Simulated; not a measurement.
# Mo2P2O9, r2SCAN: a self-consistent calculation at fixed positions

Program: an electronic-structure code (development build), plane waves with its own PAW datasets. The cell is a crystal's, with a point defect. It was generated, and needn't be a real material.

## Input

Lengths are in Å, energies in eV and positions fractional. Keys for the starting density, mixing and convergence are left out.

```yaml
crystal:
  lattice:
    - [3.566506, 3.611334, -0.063357]
    - [3.665088, -3.712534, 0.011175]
    - [3.424545, 0.018984, -6.391612]
  atoms:
    - { symbol: Mo, position: [0.735125, 0.253332, 0.495842] }
    - { symbol: Mo, position: [0.269059, 0.747027, 0.007303] }
    - { symbol: P, position: [0.844885, 0.628403, 0.768598] }
    - { symbol: P, position: [0.611655, 0.839454, 0.270897] }
    - { symbol: O, position: [0.072262, 0.424892, 0.260843] }
    - { symbol: O, position: [0.418077, 0.074314, 0.759994] }
    - { symbol: O, position: [0.915371, 0.880055, 0.580182] }
    - { symbol: O, position: [0.084579, 0.553147, 0.852605] }
    - { symbol: O, position: [0.550549, 0.08448, 0.364097] }
    - { symbol: O, position: [0.795725, 0.370643, 0.729735] }
    - { symbol: O, position: [0.380666, 0.801844, 0.222175] }
    - { symbol: O, position: [0.553093, 0.531306, 0.954001] }
    - { symbol: O, position: [0.553316, 0.54824, 0.453846] }
kpoints:
  mp_grid: { grid: [4, 4, 3], shift: [0.5, 0.0, 0.0] }
magnetization:
  spin_polarized: false
scf:
  occupations: { method: fermi_dirac }
hamiltonian:
  pseudopotentials: { kind: paw }
  xc: r2scan
basis:
  ecutwfc: 500
```

## Result

- Free energy: -16569.0567 eV per cell, -1274.5428 eV per atom (its zero depends on the PAW datasets)
- Energy extrapolated to zero smearing: -16568.9315 eV per cell
- Valence electrons: 92
- k-points at the start of the run: 24
- Spin: not polarised

Electrons near each atom are the smooth valence density's integral over a sphere (radii in Å: Mo 1.40, P 1.39, O 0.95). The spheres may overlap, only waves up to 11 Å⁻¹ are summed, and the values aren't ionic charges.

| Atom | Electrons |
|---|---|
| Mo 1 | 13.44 |
| Mo 2 | 13.16 |
| P 3 | 10.19 |
| P 4 | 8.67 |
| O 5 | 5.73 |
| O 6 | 5.71 |
| O 7 | 5.96 |
| O 8 | 5.89 |
| O 9 | 5.87 |
| O 10 | 5.99 |
| O 11 | 6.19 |
| O 12 | 5.97 |
| O 13 | 5.98 |

Long-wave Fourier components of the smooth valence density, as its integral over the cell times exp(-iG·r), in electrons:

| h k l | d, Å | Re | Im |
|---|---|---|---|
| 0 0 1 | 6.366 | -5.05 | 2.19 |
| 0 1 0 | 4.878 | -9.85 | 6.46 |
| 0 1 1 | 4.773 | -4.23 | 16.0 |
| 1 0 0 | 4.717 | -10.9 | 6.09 |
| 1 0 1 | 4.713 | -6.11 | -17.3 |
| 1 -1 0 | 3.660 | -26.3 | -1.77 |
| 1 1 1 | 3.614 | -3.52 | -5.08 |
| 0 1 -1 | 3.342 | -11.5 | 20.6 |
| 1 0 -1 | 3.258 | 6.35 | -28.9 |
| 1 0 2 | 3.254 | -5.19 | -3.32 |
| 0 1 2 | 3.243 | 0.72 | -3.83 |
| 1 -1 1 | 3.202 | 10.5 | 6.14 |
| 0 0 2 | 3.183 | 2.48 | 8.97 |
| 1 1 0 | 3.174 | 10.2 | -3.18 |

This state isn't known to be the ground state.
